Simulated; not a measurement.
# Ni4O4Cl4H4, PBE: a self-consistent calculation at fixed positions

Program: an electronic-structure code (development build), plane waves with its own PAW datasets. The cell is a known structure type with other elements put in, then strained and with its atoms displaced. It was generated, and needn't be a real material.

## Input

Lengths are in Å, energies in eV and positions fractional. Keys for the starting density, mixing and convergence are left out.

```yaml
crystal:
  lattice:
    - [3.59909, 0.005248, 4.515871]
    - [0.002615, 6.441389, 0.005176]
    - [-2.686205, 0.002778, 4.604795]
  atoms:
    - { symbol: Ni, position: [0.022829, 0.119592, 0.26539] }
    - { symbol: Ni, position: [0.964005, 0.612907, 0.244346] }
    - { symbol: Ni, position: [0.967716, 0.883106, 0.746737] }
    - { symbol: Ni, position: [0.035651, 0.376748, 0.757696] }
    - { symbol: O, position: [0.88355, 0.150314, 0.663794] }
    - { symbol: O, position: [0.117724, 0.650515, 0.855902] }
    - { symbol: O, position: [0.128875, 0.860098, 0.344479] }
    - { symbol: O, position: [0.873575, 0.350429, 0.15456] }
    - { symbol: Cl, position: [0.311842, 0.090078, 0.820902] }
    - { symbol: Cl, position: [0.694263, 0.588801, 0.668299] }
    - { symbol: Cl, position: [0.684965, 0.908024, 0.18837] }
    - { symbol: Cl, position: [0.306174, 0.402851, 0.325318] }
    - { symbol: H, position: [0.67266, 0.140986, 0.857939] }
    - { symbol: H, position: [0.329353, 0.631058, 0.641217] }
    - { symbol: H, position: [0.32916, 0.865489, 0.138289] }
    - { symbol: H, position: [0.673322, 0.3757, 0.339498] }
kpoints:
  mp_grid: { grid: [4, 3, 4], shift: [0.5, 0.5, 0.0] }
magnetization:
  spin_polarized: false
scf:
  occupations: { method: fermi_dirac }
  lower_state_search: "off"
hamiltonian:
  pseudopotentials: { kind: paw }
  xc: pbe
basis:
  ecutwfc: 420
```

## Result

- Free energy: -30005.7967 eV per cell, -1875.3623 eV per atom (its zero depends on the PAW datasets)
- Energy extrapolated to zero smearing: -30005.5878 eV per cell
- Valence electrons: 128
- k-points at the start of the run: 24
- Spin: not polarised

Electrons near each atom are the smooth valence density's integral over a sphere (radii in Å: Ni 1.38, O 0.95, Cl 1.28, H 0.66). The spheres may overlap, only waves up to 11 Å⁻¹ are summed, and the values aren't ionic charges.

| Atom | Electrons |
|---|---|
| Ni 1 | 18.02 |
| Ni 2 | 18.01 |
| Ni 3 | 17.97 |
| Ni 4 | 18.05 |
| O 5 | 5.70 |
| O 6 | 5.66 |
| O 7 | 5.67 |
| O 8 | 5.71 |
| Cl 9 | 6.24 |
| Cl 10 | 6.26 |
| Cl 11 | 6.24 |
| Cl 12 | 6.25 |
| H 13 | 0.55 |
| H 14 | 0.51 |
| H 15 | 0.55 |
| H 16 | 0.60 |

Long-wave Fourier components of the smooth valence density, as its integral over the cell times exp(-iG·r), in electrons:

| h k l | d, Å | Re | Im |
|---|---|---|---|
| 0 1 0 | 6.441 | 0.28 | -1.39 |
| 1 0 0 | 5.384 | 69.5 | 0.84 |
| 0 0 1 | 4.971 | -0.63 | -0.27 |
| 1 0 1 | 4.566 | 1.48 | 0.42 |
| 1 1 0 | 4.134 | -4.94 | -1.41 |
| 1 -1 0 | 4.128 | 4.93 | 0.98 |
| 0 1 1 | 3.936 | -0.81 | 1.42 |
| 0 1 -1 | 3.934 | -1.29 | -0.18 |
| 1 1 1 | 3.728 | -13.3 | 1.59 |
| 1 -1 1 | 3.722 | -14.2 | 0.90 |
| 0 2 0 | 3.221 | 5.63 | 0.49 |
| 1 0 -1 | 3.131 | -1.41 | -0.33 |
| 2 0 1 | 2.835 | 1.74 | 0.79 |
| 1 1 -1 | 2.817 | -1.65 | 1.02 |

This state isn't known to be the ground state.
